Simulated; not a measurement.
# F6NaBiCs2, a composed functional: a self-consistent calculation at fixed positions

Program: an electronic-structure code (development build), plane waves with its own PAW datasets. The cell is strained, with displaced atoms. It was generated, and needn't be a real material.

## Input

Lengths are in Å, energies in eV and positions fractional. Keys for the starting density, mixing and convergence are left out.

```yaml
crystal:
  lattice:
    - [0.016764, 4.646367, 4.666736]
    - [4.689886, 0.010477, 4.673022]
    - [4.672321, 4.635088, 0.028042]
  atoms:
    - { symbol: F, position: [0.744619, 0.240294, 0.244037] }
    - { symbol: F, position: [0.216271, 0.773413, 0.266649] }
    - { symbol: F, position: [0.242034, 0.739804, 0.785962] }
    - { symbol: F, position: [0.759148, 0.228505, 0.78571] }
    - { symbol: F, position: [0.23118, 0.250894, 0.776869] }
    - { symbol: F, position: [0.753745, 0.770144, 0.236528] }
    - { symbol: Na, position: [0.496915, 0.503533, 0.500713] }
    - { symbol: Bi, position: [0.016847, 0.003109, 0.992078] }
    - { symbol: Cs, position: [0.245016, 0.259296, 0.218853] }
    - { symbol: Cs, position: [0.769423, 0.751524, 0.737798] }
kpoints:
  mp_grid: { grid: [4, 4, 4], shift: [0.0, 0.0, 0.5] }
magnetization:
  spin_polarized: false
scf:
  occupations: { method: fermi_dirac }
  lower_state_search: "off"
hamiltonian:
  pseudopotentials: { kind: paw }
  xc: { exchange: slater, correlation: pbe }
total_charge: -2
basis:
  ecutwfc: 420
```

## Result

- Free energy: -29024.7417 eV per cell, -2902.4742 eV per atom (its zero depends on the PAW datasets)
- Energy extrapolated to zero smearing: -29024.6835 eV per cell
- Valence electrons: 86
- k-points at the start of the run: 32
- Spin: not polarised

Electrons near each atom are the smooth valence density's integral over a sphere (radii in Å: F 0.96, Na 1.40, Bi 1.40, Cs 1.40). The spheres may overlap, only waves up to 11 Å⁻¹ are summed, and the values aren't ionic charges.

| Atom | Electrons |
|---|---|
| F 1 | 6.64 |
| F 2 | 6.67 |
| F 3 | 6.66 |
| F 4 | 6.67 |
| F 5 | 6.68 |
| F 6 | 6.64 |
| Na 7 | 8.38 |
| Bi 8 | 13.02 |
| Cs 9 | 6.72 |
| Cs 10 | 6.71 |

Long-wave Fourier components of the smooth valence density, as its integral over the cell times exp(-iG·r), in electrons:

| h k l | d, Å | Re | Im |
|---|---|---|---|
| 1 1 1 | 5.396 | 4.88 | -0.95 |
| 0 1 0 | 5.380 | 6.21 | -0.10 |
| 1 0 0 | 5.370 | 7.52 | -1.25 |
| 0 0 1 | 5.353 | 8.67 | 0.32 |
| 0 1 1 | 4.673 | 20.5 | -4.12 |
| 1 1 0 | 4.656 | 20.6 | 1.95 |
| 1 0 1 | 4.636 | 20.9 | -0.98 |
| 1 2 1 | 3.310 | 11.2 | -1.37 |
| 2 1 1 | 3.293 | 11.0 | -0.47 |
| 1 -1 0 | 3.291 | 11.4 | 0.07 |
| 1 1 2 | 3.291 | 11.5 | 3.69 |
| 1 0 -1 | 3.286 | 10.8 | -2.22 |
| 0 1 -1 | 3.277 | 11.1 | -1.61 |
| 1 2 2 | 2.821 | -1.93 | 0.28 |

This state isn't known to be the ground state.
